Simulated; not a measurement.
# Li3Cu2O4, PBE: a self-consistent calculation at fixed positions

Program: an electronic-structure code (development build), plane waves with its own PAW datasets. The cell is strained, with displaced atoms. It was generated, and needn't be a real material.

## Input

Lengths are in Å, energies in eV and positions fractional. Keys for the starting density, mixing and convergence are left out.

```yaml
crystal:
  lattice:
    - [0.000696, 2.777889, 0.002897]
    - [4.812847, -1.387698, -0.010336]
    - [-1.38418, 1.381968, -6.199175]
  atoms:
    - { symbol: Li, position: [0.997009, 0.477796, 0.533871] }
    - { symbol: Li, position: [0.362651, 0.555928, 0.844933] }
    - { symbol: Li, position: [0.681151, 0.414824, 0.130043] }
    - { symbol: Cu, position: [0.202213, 0.077495, 0.749553] }
    - { symbol: Cu, position: [0.849876, 0.953177, 0.268198] }
    - { symbol: O, position: [0.565504, 0.801848, 0.644561] }
    - { symbol: O, position: [0.354845, 0.178959, 0.368865] }
    - { symbol: O, position: [0.295024, 0.678115, 0.178867] }
    - { symbol: O, position: [0.745067, 0.26911, 0.839674] }
kpoints:
  mp_grid: { grid: [7, 4, 3], shift: [0.0, 0.0, 0.0] }
magnetization:
  spin_polarized: false
scf:
  occupations: { method: cold, width: 0.0115 }
  lower_state_search: "off"
hamiltonian:
  pseudopotentials: { kind: paw }
  xc: pbe
basis:
  ecutwfc: 420
```

## Result

- Free energy: -16133.4813 eV per cell, -1792.6090 eV per atom (its zero depends on the PAW datasets)
- Energy extrapolated to zero smearing: -16133.4813 eV per cell
- Valence electrons: 71
- k-points at the start of the run: 43
- Spin: not polarised

Electrons near each atom are the smooth valence density's integral over a sphere (radii in Å: Li 1.40, Cu 1.40, O 0.95). The spheres may overlap, only waves up to 11 Å⁻¹ are summed, and the values aren't ionic charges.

| Atom | Electrons |
|---|---|
| Li 1 | 3.22 |
| Li 2 | 3.89 |
| Li 3 | 4.27 |
| Cu 4 | 20.43 |
| Cu 5 | 19.94 |
| O 6 | 5.67 |
| O 7 | 5.77 |
| O 8 | 5.70 |
| O 9 | 5.93 |

Long-wave Fourier components of the smooth valence density, as its integral over the cell times exp(-iG·r), in electrons:

| h k l | d, Å | Re | Im |
|---|---|---|---|
| 0 0 1 | 6.203 | -3.23 | 0.86 |
| 0 1 0 | 4.699 | 25.3 | -3.87 |
| 0 1 -1 | 4.209 | -18.2 | -0.51 |
| 0 1 1 | 3.408 | 5.76 | -1.69 |
| 0 0 2 | 3.102 | -34.2 | 3.00 |
| 0 1 -2 | 2.892 | -38.0 | -4.33 |
| 1 0 0 | 2.639 | 4.25 | -3.17 |
| 1 -1 1 | 2.637 | 7.78 | -3.20 |
| 1 -1 0 | 2.574 | 14.1 | 1.27 |
| 1 0 1 | 2.571 | 15.0 | -3.28 |
| 0 2 -1 | 2.374 | -13.1 | 3.23 |
| 0 1 2 | 2.364 | -12.8 | 5.58 |
| 0 2 0 | 2.350 | 10.2 | -5.26 |
| 1 0 -1 | 2.307 | -15.3 | 4.52 |

This state isn't known to be the ground state.
